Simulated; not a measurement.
# AgCl, PBE0 with spin-orbit coupling: a self-consistent calculation at fixed positions

Program: an electronic-structure code (development build), plane waves with its own PAW datasets. The cell is a known structure type with other elements put in, at an estimated volume. It was generated, and needn't be a real material.

## Input

Lengths are in Å, energies in eV and positions fractional. Keys for the starting density, mixing and convergence are left out.

```yaml
crystal:
  lattice:
    - [0.0, 2.813411, 2.813411]
    - [2.813411, 0.0, 2.813411]
    - [2.813411, 2.813411, 0.0]
  atoms:
    - { symbol: Ag, position: [0.5, 0.5, 0.5] }
    - { symbol: Cl, position: [0.0, 0.0, 0.0] }
kpoints:
  mp_grid: { grid: [3, 3, 3], shift: [0, 0, 0] }
magnetization:
  noncollinear: true
  spin_orbit: true
scf:
  occupations: { method: fermi_dirac }
hamiltonian:
  pseudopotentials: { kind: paw_fr }
  xc: pbe0
basis:
  ecutwfc: 420
```

## Result

The hybrid ran on the mesh above. Its free energy and density were then corrected to a 6×6×6 mesh, by adding the change that a PBE run showed between the two meshes.

- Free energy: -8673.6646 eV per cell, -4336.8323 eV per atom (its zero depends on the PAW datasets)
- Valence electrons: 26
- k-points at the start of the run: 4
- Spin: spinor wavefunctions, with every site's spin moment under 0.01 μB

Electrons near each atom are the smooth valence density's integral over a sphere (radii in Å: Ag 1.40, Cl 1.28). The spheres may overlap, only waves up to 11 Å⁻¹ are summed, and the values aren't ionic charges.

| Atom | Electrons |
|---|---|
| Ag 1 | 17.83 |
| Cl 2 | 6.21 |

Long-wave Fourier components of the smooth valence density, as its integral over the cell times exp(-iG·r), in electrons:

| h k l | d, Å | Re | Im |
|---|---|---|---|
| 0 0 1 | 3.249 | -9.47 | 0.00 |
| 0 1 0 | 3.249 | -9.47 | 0.00 |
| 1 0 0 | 3.249 | -9.47 | 0.00 |
| 1 1 1 | 3.249 | -9.47 | 0.00 |
| 0 1 1 | 2.813 | 15.3 | 0.00 |
| 1 0 1 | 2.813 | 15.3 | 0.00 |
| 1 1 0 | 2.813 | 15.3 | 0.00 |
| 0 1 -1 | 1.989 | 9.78 | 0.00 |
| 1 0 -1 | 1.989 | 9.78 | 0.00 |
| 1 1 2 | 1.989 | 9.78 | 0.00 |
| 1 -1 0 | 1.989 | 9.78 | 0.00 |
| 1 2 1 | 1.989 | 9.78 | 0.00 |
| 2 1 1 | 1.989 | 9.78 | 0.00 |
| 0 1 2 | 1.697 | -5.94 | 0.00 |

This state isn't known to be the ground state.
